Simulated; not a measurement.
# Rh2PbMn, a composed functional: a self-consistent calculation at fixed positions

Program: an electronic-structure code (development build), plane waves with its own PAW datasets. The cell is strained, with displaced atoms. It was generated, and needn't be a real material.

## Input

Lengths are in Å, energies in eV and positions fractional. Keys for the starting density, mixing and convergence are left out.

```yaml
crystal:
  lattice:
    - [-0.07718, 3.160372, 3.157004]
    - [3.136201, -0.042928, 3.122752]
    - [3.157823, 3.147742, -0.06455]
  atoms:
    - { symbol: Rh, position: [0.254784, 0.27345, 0.260029] }
    - { symbol: Rh, position: [0.748512, 0.702842, 0.797752] }
    - { symbol: Pb, position: [0.516959, 0.456947, 0.491636] }
    - { symbol: Mn, position: [0.994851, 0.034572, 0.969999] }
kpoints:
  mp_grid: { grid: [5, 5, 5], shift: [0.0, 0.0, 0.5] }
magnetization:
  spin_polarized: false
scf:
  occupations: { method: cold, width: 0.1701 }
  lower_state_search: "off"
hamiltonian:
  pseudopotentials: { kind: paw }
  xc:
    exchange: { pbe: { weight: 1.0, kappa: 0.807, mu: 0.1463 } }
    correlation: { pbe: { weight: 1.0, beta: 0.0896 } }
basis:
  ecutwfc: 420
```

## Result

- Free energy: -28314.5996 eV per cell, -7078.6499 eV per atom (its zero depends on the PAW datasets)
- Energy extrapolated to zero smearing: -28314.5902 eV per cell
- Valence electrons: 63
- k-points at the start of the run: 63
- Spin: not polarised

Electrons near each atom are the smooth valence density's integral over a sphere (radii in Å: Rh 1.40, Pb 1.40, Mn 1.40). The spheres may overlap, only waves up to 11 Å⁻¹ are summed, and the values aren't ionic charges.

| Atom | Electrons |
|---|---|
| Rh 1 | 16.34 |
| Rh 2 | 16.31 |
| Pb 3 | 12.36 |
| Mn 4 | 14.42 |

Long-wave Fourier components of the smooth valence density, as its integral over the cell times exp(-iG·r), in electrons:

| h k l | d, Å | Re | Im |
|---|---|---|---|
| 1 0 0 | 3.716 | 2.13 | 1.33 |
| 0 0 1 | 3.697 | 5.30 | 1.16 |
| 0 1 0 | 3.664 | -2.78 | -5.29 |
| 1 1 1 | 3.598 | 5.85 | -2.19 |
| 0 1 1 | 3.184 | -3.94 | 4.63 |
| 1 0 1 | 3.175 | -3.53 | 6.25 |
| 1 1 0 | 3.171 | -3.37 | -2.10 |
| 1 0 -1 | 2.283 | 29.2 | 0.56 |
| 1 -1 0 | 2.268 | 28.5 | -1.17 |
| 0 1 -1 | 2.255 | 27.1 | 1.59 |
| 2 1 1 | 2.232 | 28.6 | -1.12 |
| 1 1 2 | 2.229 | 27.8 | -1.66 |
| 1 2 1 | 2.213 | 26.9 | -0.02 |
| 1 -1 -1 | 1.943 | 2.45 | 2.05 |

This state isn't known to be the ground state.
